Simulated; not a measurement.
# BaP2Zn2, PBE: a self-consistent calculation at fixed positions

Program: an electronic-structure code (development build), plane waves with its own PAW datasets. The cell is strained, with displaced atoms. It was generated, and needn't be a real material.

## Input

Lengths are in Å, energies in eV and positions fractional. Keys for the starting density, mixing and convergence are left out.

```yaml
crystal:
  lattice:
    - [0.05676, 4.037702, -0.125567]
    - [4.056247, 0.05676, -0.062451]
    - [2.159278, 2.253875, -6.658964]
  atoms:
    - { symbol: Ba, position: [0.052606, 0.994506, 0.958862] }
    - { symbol: P, position: [0.310112, 0.349785, 0.289196] }
    - { symbol: P, position: [0.690858, 0.639389, 0.729432] }
    - { symbol: Zn, position: [0.692943, 0.240116, 0.540349] }
    - { symbol: Zn, position: [0.286406, 0.687229, 0.466486] }
kpoints:
  mp_grid: { grid: [5, 5, 3], shift: [0.5, 0.5, 0.0] }
magnetization:
  spin_polarized: false
scf:
  occupations: { method: gaussian, width: 0.129 }
  lower_state_search: "off"
hamiltonian:
  pseudopotentials: { kind: paw }
  xc: pbe
basis:
  ecutwfc: 420
```

## Result

- Free energy: -14101.4832 eV per cell, -2820.2966 eV per atom (its zero depends on the PAW datasets)
- Energy extrapolated to zero smearing: -14101.4831 eV per cell
- Valence electrons: 44
- k-points at the start of the run: 38
- Spin: not polarised

Electrons near each atom are the smooth valence density's integral over a sphere (radii in Å: Ba 1.40, P 1.39, Zn 1.40). The spheres may overlap, only waves up to 11 Å⁻¹ are summed, and the values aren't ionic charges.

| Atom | Electrons |
|---|---|
| Ba 1 | 7.39 |
| P 2 | 4.62 |
| P 3 | 4.58 |
| Zn 4 | 11.44 |
| Zn 5 | 11.52 |

Long-wave Fourier components of the smooth valence density, as its integral over the cell times exp(-iG·r), in electrons:

| h k l | d, Å | Re | Im |
|---|---|---|---|
| 0 0 1 | 6.553 | -15.5 | 2.51 |
| 1 0 1 | 3.921 | 1.38 | -0.01 |
| 0 1 1 | 3.906 | 8.25 | 3.10 |
| 0 1 0 | 3.841 | -1.62 | -0.65 |
| 1 0 0 | 3.787 | -2.90 | -1.93 |
| 0 0 2 | 3.277 | 15.1 | 1.80 |
| 1 0 2 | 3.058 | 8.96 | 0.42 |
| 0 1 2 | 3.017 | -3.68 | -0.35 |
| 0 1 -1 | 2.928 | 5.12 | -0.68 |
| 1 1 1 | 2.897 | -9.43 | -4.66 |
| 1 0 -1 | 2.875 | 13.9 | -0.83 |
| 1 -1 0 | 2.821 | -8.54 | 1.19 |
| 1 1 2 | 2.716 | 17.7 | 4.28 |
| 1 -1 1 | 2.613 | 17.7 | -3.08 |

This state isn't known to be the ground state.
